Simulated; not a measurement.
# Y2Ge2K2S8, BLYP: a self-consistent calculation at fixed positions

Program: an electronic-structure code (development build), plane waves with its own PAW datasets. The cell is strained, with displaced atoms. It was generated, and needn't be a real material.

## Input

Lengths are in Å, energies in eV and positions fractional. Keys for the starting density, mixing and convergence are left out.

```yaml
crystal:
  lattice:
    - [6.357903, 0.157898, 0.055569]
    - [0.16313, 6.635539, 0.062323]
    - [-2.571353, 0.011217, 8.31875]
  atoms:
    - { symbol: "Y", position: [0.229878, 0.467421, 0.551336] }
    - { symbol: "Y", position: [0.77854, 0.983938, 0.450259] }
    - { symbol: Ge, position: [0.784646, 0.521617, 0.681372] }
    - { symbol: Ge, position: [0.213297, 0.014991, 0.326123] }
    - { symbol: K, position: [0.276467, 0.504761, 0.069947] }
    - { symbol: K, position: [0.730307, 0.002093, 0.927598] }
    - { symbol: S, position: [0.5876, 0.516117, 0.844145] }
    - { symbol: S, position: [0.414027, 0.027667, 0.1495] }
    - { symbol: S, position: [0.033792, 0.759396, 0.715521] }
    - { symbol: S, position: [0.978893, 0.25624, 0.279895] }
    - { symbol: S, position: [0.998998, 0.235954, 0.708323] }
    - { symbol: S, position: [0.017856, 0.741599, 0.298462] }
    - { symbol: S, position: [0.557508, 0.581354, 0.42348] }
    - { symbol: S, position: [0.435352, 0.067061, 0.574319] }
kpoints:
  mp_grid: { grid: [3, 3, 2], shift: [0.5, 0.5, 0.0] }
magnetization:
  spin_polarized: false
scf:
  occupations: { method: fermi_dirac }
  lower_state_search: "off"
hamiltonian:
  pseudopotentials: { kind: paw }
  xc: blyp
basis:
  ecutwfc: 420
```

## Result

- Free energy: -26690.2775 eV per cell, -1906.4484 eV per atom (its zero depends on the PAW datasets)
- Energy extrapolated to zero smearing: -26690.2775 eV per cell
- Valence electrons: 116
- k-points at the start of the run: 10
- Spin: not polarised

Electrons near each atom are the smooth valence density's integral over a sphere (radii in Å: Y 1.40, Ge 1.40, K 1.40, S 1.32). The spheres may overlap, only waves up to 11 Å⁻¹ are summed, and the values aren't ionic charges.

| Atom | Electrons |
|---|---|
| Y 1 | 8.78 |
| Y 2 | 8.77 |
| Ge 3 | 13.39 |
| Ge 4 | 13.53 |
| K 5 | 7.82 |
| K 6 | 7.81 |
| S 7 | 5.41 |
| S 8 | 5.32 |
| S 9 | 5.41 |
| S 10 | 5.52 |
| S 11 | 5.41 |
| S 12 | 5.44 |
| S 13 | 5.36 |
| S 14 | 5.43 |

Long-wave Fourier components of the smooth valence density, as the integral over the cell of the density times exp(-iG·r), in electrons:

| h k l | d, Å | Re | Im |
|---|---|---|---|
| 0 0 1 | 8.340 | -23.8 | 0.55 |
| 0 1 0 | 6.629 | 0.66 | -0.23 |
| 1 0 0 | 6.084 | 7.87 | -1.08 |
| 1 0 -1 | 5.767 | 15.8 | 0.94 |
| 0 1 1 | 5.235 | -1.70 | -23.1 |
| 0 1 -1 | 5.144 | 0.09 | 22.7 |
| 1 1 0 | 4.604 | -3.66 | -2.00 |
| 1 1 -1 | 4.434 | 4.56 | 11.0 |
| 1 -1 0 | 4.370 | 5.50 | -1.79 |
| 1 0 1 | 4.356 | -29.3 | 0.76 |
| 1 -1 -1 | 4.273 | -5.71 | 9.29 |
| 0 0 2 | 4.170 | -6.58 | 0.65 |
| 1 0 -2 | 4.020 | -10.7 | -1.37 |
| 1 1 1 | 3.721 | 2.34 | 4.73 |

This state isn't known to be the ground state.
